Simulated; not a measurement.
# B4Co12, a composed functional: a self-consistent calculation at fixed positions

Program: an electronic-structure code (development build), plane waves with its own PAW datasets. The cell is strained, with displaced atoms. It was generated, and needn't be a real material.

## Input

Lengths are in Å, energies in eV and positions fractional. Keys for the starting density, mixing and convergence are left out.

```yaml
crystal:
  lattice:
    - [4.328138, 0.004797, 0.032201]
    - [0.005686, 5.171677, 0.034414]
    - [0.038067, 0.034322, 5.088227]
  atoms:
    - { symbol: B, position: [0.426463, 0.887895, 0.26528] }
    - { symbol: B, position: [0.554654, 0.114965, 0.763486] }
    - { symbol: B, position: [0.957364, 0.625002, 0.737306] }
    - { symbol: B, position: [0.082216, 0.403525, 0.278732] }
    - { symbol: Co, position: [0.880451, 0.030532, 0.235316] }
    - { symbol: Co, position: [0.143184, 0.972239, 0.707641] }
    - { symbol: Co, position: [0.363798, 0.448962, 0.730017] }
    - { symbol: Co, position: [0.621266, 0.532458, 0.235946] }
    - { symbol: Co, position: [0.353058, 0.16326, 0.038539] }
    - { symbol: Co, position: [0.623962, 0.807956, 0.568925] }
    - { symbol: Co, position: [0.840474, 0.322576, 0.942336] }
    - { symbol: Co, position: [0.164786, 0.67702, 0.440962] }
    - { symbol: Co, position: [0.666594, 0.81903, 0.941533] }
    - { symbol: Co, position: [0.33678, 0.202231, 0.439186] }
    - { symbol: Co, position: [0.135774, 0.667254, 0.060028] }
    - { symbol: Co, position: [0.855609, 0.357711, 0.546922] }
kpoints:
  mp_grid: { grid: [4, 4, 4], shift: [0.0, 0.0, 0.5] }
magnetization:
  spin_polarized: false
scf:
  occupations: { method: gaussian, width: 0.1087 }
  lower_state_search: "off"
hamiltonian:
  pseudopotentials: { kind: paw }
  xc: { exchange: r2scan, correlation: pbesol }
basis:
  ecutwfc: 500
```

## Result

- Free energy: -62237.3197 eV per cell, -3889.8325 eV per atom (its zero depends on the PAW datasets)
- Energy extrapolated to zero smearing: -62237.2619 eV per cell
- Valence electrons: 216
- k-points at the start of the run: 32
- Spin: not polarised

Electrons near each atom are the smooth valence density's integral over a sphere (radii in Å: B 1.15, Co 1.39). The spheres may overlap, only waves up to 11 Å⁻¹ are summed, and the values aren't ionic charges.

| Atom | Electrons |
|---|---|
| B 1 | 4.33 |
| B 2 | 4.65 |
| B 3 | 4.69 |
| B 4 | 5.08 |
| Co 5 | 17.99 |
| Co 6 | 18.54 |
| Co 7 | 18.75 |
| Co 8 | 18.41 |
| Co 9 | 18.96 |
| Co 10 | 19.00 |
| Co 11 | 18.78 |
| Co 12 | 19.85 |
| Co 13 | 19.12 |
| Co 14 | 19.41 |
| Co 15 | 18.93 |
| Co 16 | 19.17 |

Long-wave Fourier components of the smooth valence density, as the integral over the cell of the density times exp(-iG·r), in electrons:

| h k l | d, Å | Re | Im |
|---|---|---|---|
| 0 1 0 | 5.171 | -5.81 | 0.12 |
| 0 0 1 | 5.088 | -3.12 | 0.72 |
| 1 0 0 | 4.328 | -0.55 | -4.14 |
| 0 1 1 | 3.651 | 5.56 | 0.10 |
| 0 1 -1 | 3.603 | 3.53 | -2.41 |
| 1 1 0 | 3.322 | -0.72 | -2.51 |
| 1 0 1 | 3.321 | 6.14 | 6.93 |
| 1 -1 0 | 3.316 | 5.98 | -2.95 |
| 1 0 -1 | 3.272 | -5.73 | 13.5 |
| 1 1 1 | 2.808 | 6.61 | -0.75 |
| 1 -1 1 | 2.781 | -6.89 | -1.15 |
| 1 -1 -1 | 2.774 | 3.73 | -1.14 |
| 1 1 -1 | 2.756 | -11.3 | 11.7 |
| 0 2 0 | 2.586 | -11.3 | 2.89 |

This state isn't known to be the ground state. Spin polarisation was switched off, and a magnetic state may lie much lower.
